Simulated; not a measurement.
# SrAg2Cu4, PBE: a self-consistent calculation at fixed positions

Program: an electronic-structure code (development build), plane waves with its own PAW datasets. The cell is a known structure type with other elements put in, at an estimated volume. It was generated, and needn't be a real material.

## Input

Lengths are in Å, energies in eV and positions fractional. Keys for the starting density, mixing and convergence are left out.

```yaml
crystal:
  lattice:
    - [2.066028, 3.578461, 0.0]
    - [-2.066028, 3.578461, 0.0]
    - [0.0, -2.385641, 7.685378]
  atoms:
    - { symbol: Sr, position: [0.0, 0.0, 0.0] }
    - { symbol: Ag, position: [0.2474, 0.2474, 0.7422] }
    - { symbol: Ag, position: [0.7526, 0.7526, 0.2578] }
    - { symbol: Cu, position: [0.1434, 0.1434, 0.4302] }
    - { symbol: Cu, position: [0.8566, 0.8566, 0.5698] }
    - { symbol: Cu, position: [0.4385, 0.4385, 0.3155] }
    - { symbol: Cu, position: [0.5615, 0.5615, 0.6845] }
kpoints:
  mp_grid: { grid: [5, 5, 3], shift: [0.5, 0.5, 0.0] }
magnetization:
  spin_polarized: false
scf:
  occupations: { method: gaussian, width: 0.1971 }
  lower_state_search: "off"
hamiltonian:
  pseudopotentials: { kind: paw }
  xc: pbe
basis:
  ecutwfc: 420
```

## Result

- Free energy: -45224.7894 eV per cell, -6460.6842 eV per atom (its zero depends on the PAW datasets)
- Energy extrapolated to zero smearing: -45224.7529 eV per cell
- Valence electrons: 124
- k-points at the start of the run: 24
- Spin: not polarised

Electrons near each atom are the smooth valence density's integral over a sphere (radii in Å: Sr 1.40, Ag 1.40, Cu 1.40). The spheres may overlap, only waves up to 11 Å⁻¹ are summed, and the values aren't ionic charges.

| Atom | Electrons |
|---|---|
| Sr 1 | 8.11 |
| Ag 2 | 18.43 |
| Ag 3 | 18.43 |
| Cu 4 | 18.83 |
| Cu 5 | 18.83 |
| Cu 6 | 18.84 |
| Cu 7 | 18.84 |

Long-wave Fourier components of the smooth valence density, as its integral over the cell times exp(-iG·r), in electrons:

| h k l | d, Å | Re | Im |
|---|---|---|---|
| 0 0 1 | 7.685 | -40.5 | 0.00 |
| 0 0 2 | 3.843 | -24.6 | 0.00 |
| 1 0 0 | 3.536 | -3.53 | 0.00 |
| 0 1 0 | 3.536 | -3.53 | 0.00 |
| 1 1 -1 | 3.536 | -3.53 | 0.00 |
| 1 0 -1 | 3.418 | -7.13 | 0.00 |
| 1 1 0 | 3.418 | -7.13 | 0.00 |
| 0 1 -1 | 3.418 | -7.13 | 0.00 |
| 1 0 1 | 3.040 | 4.56 | 0.00 |
| 1 1 -2 | 3.040 | 4.55 | 0.00 |
| 0 1 1 | 3.040 | 4.56 | 0.00 |
| 1 0 -2 | 2.827 | 10.4 | 0.00 |
| 1 1 1 | 2.827 | 10.4 | 0.00 |
| 0 1 -2 | 2.827 | 10.4 | 0.00 |

This state isn't known to be the ground state.
